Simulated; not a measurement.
# HfHgTb3, r2SCAN: a self-consistent calculation at fixed positions

Program: an electronic-structure code (development build), plane waves with its own PAW datasets. The cell is a known structure type with other elements put in, at an estimated volume. It was generated, and needn't be a real material.

## Input

Lengths are in Å, energies in eV and positions fractional. Keys for the starting density, mixing and convergence are left out.

```yaml
crystal:
  lattice:
    - [5.16333871, 0.0, 0.0]
    - [0.0, 5.16333871, 0.0]
    - [0.0, 0.0, 5.16333871]
  atoms:
    - { symbol: Hf, position: [0.0, 0.0, 0.0] }
    - { symbol: Hg, position: [0.5, 0.5, 0.5] }
    - { symbol: Tb, position: [0.0, 0.5, 0.5] }
    - { symbol: Tb, position: [0.5, 0.0, 0.5] }
    - { symbol: Tb, position: [0.5, 0.5, 0.0] }
kpoints:
  mp_grid: { grid: [4, 4, 4], shift: [0.0, 0.0, 0.0] }
magnetization:
  spin_polarized: false
scf:
  occupations: { method: fermi_dirac, width: 0.0196 }
  lower_state_search: standard
hamiltonian:
  pseudopotentials: { kind: paw }
  xc: r2scan
basis:
  ecutwfc: 500
```

## Result

- Free energy: -59409.7789 eV per cell, -11881.9558 eV per atom (its zero depends on the PAW datasets)
- Energy extrapolated to zero smearing: -59409.7696 eV per cell
- Valence electrons: 103
- k-points at the start of the run: 36 (the crystal's symmetry wasn't imposed)
- Spin: not polarised

Electrons near each atom are the smooth valence density's integral over a sphere (radii in Å: Hf 1.40, Hg 1.40, Tb 1.40). The spheres may overlap, only waves up to 11 Å⁻¹ are summed, and the values aren't ionic charges.

| Atom | Electrons |
|---|---|
| Hf 1 | 23.64 |
| Hg 2 | 19.42 |
| Tb 3 | 17.00 |
| Tb 4 | 17.00 |
| Tb 5 | 17.00 |

Long-wave Fourier components of the smooth valence density, as its integral over the cell times exp(-iG·r), in electrons:

| h k l | d, Å | Re | Im |
|---|---|---|---|
| 0 0 1 | 5.163 | -10.3 | 0.00 |
| 0 1 0 | 5.163 | -10.3 | 0.00 |
| 1 0 0 | 5.163 | -10.3 | 0.00 |
| 0 1 1 | 3.651 | 20.5 | 0.00 |
| 0 1 -1 | 3.651 | 20.5 | 0.00 |
| 1 0 1 | 3.651 | 20.5 | 0.00 |
| 1 0 -1 | 3.651 | 20.5 | 0.00 |
| 1 1 0 | 3.651 | 20.5 | 0.00 |
| 1 -1 0 | 3.651 | 20.5 | 0.00 |
| 1 1 1 | 2.981 | 39.3 | 0.00 |
| 1 1 -1 | 2.981 | 39.3 | 0.00 |
| 1 -1 1 | 2.981 | 39.3 | 0.00 |
| 1 -1 -1 | 2.981 | 39.3 | 0.00 |
| 0 0 2 | 2.582 | 57.0 | 0.00 |

This state isn't known to be the ground state.
